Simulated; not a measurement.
# F4Ag2In2, r2SCAN: a self-consistent calculation at fixed positions

Program: an electronic-structure code (development build), plane waves with its own PAW datasets. The cell is a known structure type with other elements put in, then strained and with its atoms displaced. It was generated, and needn't be a real material.

## Input

Lengths are in Å, energies in eV and positions fractional. Keys for the starting density, mixing and convergence are left out.

```yaml
crystal:
  lattice:
    - [3.173024, 0.015821, 0.002743]
    - [-1.572811, 2.71433, 0.005883]
    - [0.011194, 0.034191, 12.893927]
  atoms:
    - { symbol: F, position: [0.22734, 0.570808, 0.075205] }
    - { symbol: F, position: [0.662903, 0.303677, 0.594271] }
    - { symbol: F, position: [0.367982, 0.701419, 0.404407] }
    - { symbol: F, position: [0.627852, 0.310629, 0.921091] }
    - { symbol: Ag, position: [0.315826, 0.692426, 0.25075] }
    - { symbol: Ag, position: [0.679347, 0.424013, 0.742343] }
    - { symbol: In, position: [0.951906, 0.988888, 0.014781] }
    - { symbol: In, position: [0.008671, 0.99862, 0.499567] }
kpoints:
  mp_grid: { grid: [6, 7, 2], shift: [0.0, 0.5, 0.5] }
magnetization:
  spin_polarized: false
scf:
  occupations: { method: fermi_dirac }
  lower_state_search: "off"
hamiltonian:
  pseudopotentials: { kind: paw }
  xc: r2scan
basis:
  ecutwfc: 500
```

## Result

- Free energy: -29663.6187 eV per cell, -3707.9523 eV per atom (its zero depends on the PAW datasets)
- Energy extrapolated to zero smearing: -29663.5680 eV per cell
- Valence electrons: 92
- k-points at the start of the run: 42
- Spin: not polarised

Electrons near each atom are the smooth valence density's integral over a sphere (radii in Å: F 0.96, Ag 1.40, In 1.40). The spheres may overlap, only waves up to 11 Å⁻¹ are summed, and the values aren't ionic charges.

| Atom | Electrons |
|---|---|
| F 1 | 6.98 |
| F 2 | 6.86 |
| F 3 | 6.84 |
| F 4 | 6.79 |
| Ag 5 | 18.15 |
| Ag 6 | 18.17 |
| In 7 | 12.25 |
| In 8 | 11.66 |

Long-wave Fourier components of the smooth valence density, as its integral over the cell times exp(-iG·r), in electrons:

| h k l | d, Å | Re | Im |
|---|---|---|---|
| 0 0 1 | 12.894 | -0.26 | -1.11 |
| 0 0 2 | 6.447 | 0.00 | -3.25 |
| 0 0 3 | 4.298 | 6.02 | -2.41 |
| 0 0 4 | 3.223 | 29.8 | -0.76 |
| 1 0 0 | 2.753 | -5.27 | 0.79 |
| 1 -1 0 | 2.729 | -5.95 | -2.33 |
| 0 1 0 | 2.722 | -10.6 | 3.63 |
| 1 0 1 | 2.695 | -27.0 | -2.30 |
| 1 0 -1 | 2.690 | 32.0 | 2.69 |
| 1 -1 -1 | 2.671 | -28.2 | -5.35 |
| 1 -1 1 | 2.670 | 28.8 | 8.94 |
| 0 1 1 | 2.666 | 22.1 | -7.28 |
| 0 1 -1 | 2.661 | -27.3 | 4.09 |
| 0 0 5 | 2.579 | -1.20 | -3.58 |

This state isn't known to be the ground state.
